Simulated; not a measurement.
# PdSr2O3, PBE: a self-consistent calculation at fixed positions

Program: an electronic-structure code (development build), plane waves with its own PAW datasets. The cell is strained, with displaced atoms. It was generated, and needn't be a real material.

## Input

Lengths are in Å, energies in eV and positions fractional. Keys for the starting density, mixing and convergence are left out.

```yaml
crystal:
  lattice:
    - [-0.000788, 4.041557, -0.001056]
    - [3.584241, -0.0007, 0.003185]
    - [1.785939, 2.022131, -6.532488]
  atoms:
    - { symbol: Pd, position: [0.496262, 0.989353, 0.001281] }
    - { symbol: Sr, position: [0.157991, 0.637715, 0.70196] }
    - { symbol: Sr, position: [0.839465, 0.334427, 0.302091] }
    - { symbol: O, position: [0.333168, 0.858629, 0.320662] }
    - { symbol: O, position: [0.662992, 0.150247, 0.681899] }
    - { symbol: O, position: [0.993666, 0.015513, 0.005914] }
kpoints:
  mp_grid: { grid: [5, 5, 3], shift: [0.0, 0.0, 0.0] }
magnetization:
  spin_polarized: false
scf:
  occupations: { method: fermi_dirac }
  lower_state_search: "off"
hamiltonian:
  pseudopotentials: { kind: paw }
  xc: pbe
basis:
  ecutwfc: 420
```

## Result

- Free energy: -15768.4286 eV per cell, -2628.0714 eV per atom (its zero depends on the PAW datasets)
- Energy extrapolated to zero smearing: -15768.4109 eV per cell
- Valence electrons: 56
- k-points at the start of the run: 38
- Spin: not polarised

Electrons near each atom are the smooth valence density's integral over a sphere (radii in Å: Pd 1.40, Sr 1.40, O 0.95). The spheres may overlap, only waves up to 11 Å⁻¹ are summed, and the values aren't ionic charges.

| Atom | Electrons |
|---|---|
| Pd 1 | 17.51 |
| Sr 2 | 8.08 |
| Sr 3 | 8.10 |
| O 4 | 5.60 |
| O 5 | 5.60 |
| O 6 | 5.68 |

Long-wave Fourier components of the smooth valence density, as the integral over the cell of the density times exp(-iG·r), in electrons:

| h k l | d, Å | Re | Im |
|---|---|---|---|
| 0 0 1 | 6.534 | 12.0 | -0.25 |
| 1 0 1 | 3.862 | -6.71 | -0.26 |
| 1 0 0 | 3.861 | -7.26 | -0.12 |
| 0 1 0 | 3.458 | 17.2 | -0.35 |
| 0 1 1 | 3.455 | 15.5 | -0.56 |
| 0 0 2 | 3.267 | 2.57 | -0.23 |
| 1 0 2 | 2.963 | -6.67 | -0.13 |
| 1 0 -1 | 2.962 | -6.94 | -0.02 |
| 0 1 -1 | 2.770 | 14.6 | 1.52 |
| 0 1 2 | 2.765 | 14.3 | 0.69 |
| 1 -1 0 | 2.682 | -22.6 | 1.35 |
| 1 1 1 | 2.681 | -22.6 | -1.74 |
| 1 -1 1 | 2.483 | -1.46 | 0.81 |
| 1 1 0 | 2.481 | -0.16 | -0.90 |

This state isn't known to be the ground state.
